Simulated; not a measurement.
# Al12Na4, a composed functional: a self-consistent calculation at fixed positions

Program: an electronic-structure code (development build), plane waves with its own PAW datasets. The cell is a known structure type with other elements put in, then strained and with its atoms displaced. It was generated, and needn't be a real material.

## Input

Lengths are in Å, energies in eV and positions fractional. Keys for the starting density, mixing and convergence are left out.

```yaml
crystal:
  lattice:
    - [0.103626, 3.846901, -0.004275]
    - [8.498969, -1.687076, 0.038474]
    - [1.764276, 0.059538, -8.605349]
  atoms:
    - { symbol: Al, position: [0.936932, 0.022338, 0.822042] }
    - { symbol: Al, position: [0.912346, 0.747759, 0.646198] }
    - { symbol: Al, position: [0.530557, 0.016991, 0.103279] }
    - { symbol: Al, position: [0.774183, 0.504325, 0.964792] }
    - { symbol: Na, position: [0.054528, 0.005701, 0.360018] }
    - { symbol: Al, position: [0.200133, 0.50263, 0.706269] }
    - { symbol: Al, position: [0.115009, 0.244365, 0.496896] }
    - { symbol: Na, position: [0.343851, 0.739692, 0.904431] }
    - { symbol: Al, position: [0.245395, 0.489541, 0.2092] }
    - { symbol: Al, position: [0.614217, 0.278045, 0.754332] }
    - { symbol: Al, position: [0.541251, 0.978548, 0.598387] }
    - { symbol: Na, position: [0.791452, 0.512532, 0.447441] }
    - { symbol: Al, position: [0.616124, 0.240223, 0.283283] }
    - { symbol: Al, position: [0.389107, 0.750966, 0.389015] }
    - { symbol: Na, position: [0.131573, 0.244402, 0.981708] }
    - { symbol: Al, position: [0.868921, 0.768311, 0.135062] }
kpoints:
  mp_grid: { grid: [5, 2, 2], shift: [0.5, 0.5, 0.5] }
magnetization:
  spin_polarized: false
scf:
  occupations: { method: gaussian, width: 0.0111 }
  lower_state_search: "off"
hamiltonian:
  pseudopotentials: { kind: paw }
  xc:
    exchange: { pbe: { weight: 1.0, kappa: 1.005, mu: 0.1135 } }
    correlation: lyp
basis:
  ecutwfc: 420
```

## Result

- Free energy: -12152.7402 eV per cell, -759.5463 eV per atom (its zero depends on the PAW datasets)
- Energy extrapolated to zero smearing: -12152.7392 eV per cell
- Valence electrons: 72
- k-points at the start of the run: 10
- Spin: not polarised

Electrons near each atom are the smooth valence density's integral over a sphere (radii in Å: Al 1.40, Na 1.40). The spheres may overlap, only waves up to 11 Å⁻¹ are summed, and the values aren't ionic charges.

| Atom | Electrons |
|---|---|
| Al 1 | 2.03 |
| Al 2 | 2.11 |
| Al 3 | 2.03 |
| Al 4 | 2.01 |
| Na 5 | 8.71 |
| Al 6 | 2.13 |
| Al 7 | 2.07 |
| Na 8 | 8.61 |
| Al 9 | 2.02 |
| Al 10 | 2.09 |
| Al 11 | 2.12 |
| Na 12 | 8.64 |
| Al 13 | 2.11 |
| Al 14 | 2.00 |
| Na 15 | 8.66 |
| Al 16 | 2.00 |

Long-wave Fourier components of the smooth valence density, as its integral over the cell times exp(-iG·r), in electrons:

| h k l | d, Å | Re | Im |
|---|---|---|---|
| 0 0 1 | 8.613 | 0.71 | -2.32 |
| 0 1 0 | 8.375 | -0.23 | 0.05 |
| 0 1 1 | 6.698 | -1.44 | -4.67 |
| 0 1 -1 | 5.490 | 4.04 | 1.89 |
| 0 0 2 | 4.306 | 11.9 | 17.8 |
| 0 2 0 | 4.188 | -0.05 | -2.98 |
| 0 1 2 | 4.178 | -9.21 | -1.35 |
| 0 2 1 | 4.096 | -21.3 | -11.2 |
| 1 0 0 | 3.789 | 9.05 | -5.51 |
| 1 -1 0 | 3.703 | 3.91 | 0.27 |
| 0 1 -2 | 3.556 | -2.38 | -4.71 |
| 1 0 1 | 3.530 | -0.70 | -18.7 |
| 0 2 -1 | 3.505 | -20.7 | 10.8 |
| 1 -1 -1 | 3.453 | 4.42 | 20.9 |

This state isn't known to be the ground state.
